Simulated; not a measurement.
# LiTl2F6Ga, r2SCAN: a self-consistent calculation at fixed positions

Program: an electronic-structure code (development build), plane waves with its own PAW datasets. The cell is a known structure type with other elements put in, at an estimated volume. It was generated, and needn't be a real material.

## Input

Lengths are in Å, energies in eV and positions fractional. Keys for the starting density, mixing and convergence are left out.

```yaml
crystal:
  lattice:
    - [2.879173, 4.986871, 0.0]
    - [-2.879173, 4.986871, 0.0]
    - [0.0, 0.0, 4.686661]
  atoms:
    - { symbol: Li, position: [0.0, 0.0, 0.5] }
    - { symbol: Tl, position: [0.3333, 0.3333, 0.2699] }
    - { symbol: Tl, position: [0.6666, 0.6667, 0.7301] }
    - { symbol: F, position: [0.1388, 0.1392, 0.7618] }
    - { symbol: F, position: [0.722, 0.1388, 0.7618] }
    - { symbol: F, position: [0.1392, 0.722, 0.7618] }
    - { symbol: F, position: [0.278, 0.8608, 0.2382] }
    - { symbol: F, position: [0.8608, 0.8612, 0.2382] }
    - { symbol: F, position: [0.8612, 0.278, 0.2382] }
    - { symbol: Ga, position: [0.0, 0.0, 0.0] }
kpoints:
  mp_grid: { grid: [4, 4, 4], shift: [0.0, 0.0, 0.0] }
magnetization:
  spin_polarized: false
scf:
  occupations: { method: tetrahedron }
  lower_state_search: "off"
hamiltonian:
  pseudopotentials: { kind: paw }
  xc: r2scan
basis:
  ecutwfc: 500
```

## Result

- Free energy: -31778.3625 eV per cell, -3177.8362 eV per atom (its zero depends on the PAW datasets)
- Valence electrons: 84
- k-points at the start of the run: 24
- Spin: not polarised

Electrons near each atom are the smooth valence density's integral over a sphere (radii in Å: Li 1.40, Tl 1.40, F 0.96, Ga 1.40). The spheres may overlap, only waves up to 11 Å⁻¹ are summed, and the values aren't ionic charges.

| Atom | Electrons |
|---|---|
| Li 1 | 5.33 |
| Tl 2 | 11.11 |
| Tl 3 | 11.11 |
| F 4 | 6.82 |
| F 5 | 6.82 |
| F 6 | 6.83 |
| F 7 | 6.82 |
| F 8 | 6.82 |
| F 9 | 6.83 |
| Ga 10 | 15.07 |

Long-wave Fourier components of the smooth valence density, as its integral over the cell times exp(-iG·r), in electrons:

| h k l | d, Å | Re | Im |
|---|---|---|---|
| 0 1 0 | 4.987 | 17.7 | 0.00 |
| 1 1 0 | 4.987 | 17.7 | 0.00 |
| 1 0 0 | 4.987 | 17.7 | 0.00 |
| 0 0 1 | 4.687 | 8.82 | 0.00 |
| 0 1 1 | 3.415 | 2.39 | 0.00 |
| 0 1 -1 | 3.415 | 16.5 | 0.00 |
| 1 1 1 | 3.415 | 16.5 | 0.00 |
| 1 1 -1 | 3.415 | 2.39 | 0.00 |
| 1 0 1 | 3.415 | 2.39 | 0.00 |
| 1 0 -1 | 3.415 | 16.5 | 0.00 |
| 1 2 0 | 2.879 | 16.0 | 0.06 |
| 1 -1 0 | 2.879 | 16.0 | 0.06 |
| 2 1 0 | 2.879 | 16.0 | -0.04 |
| 0 2 0 | 2.493 | -8.41 | 0.00 |

This state isn't known to be the ground state.
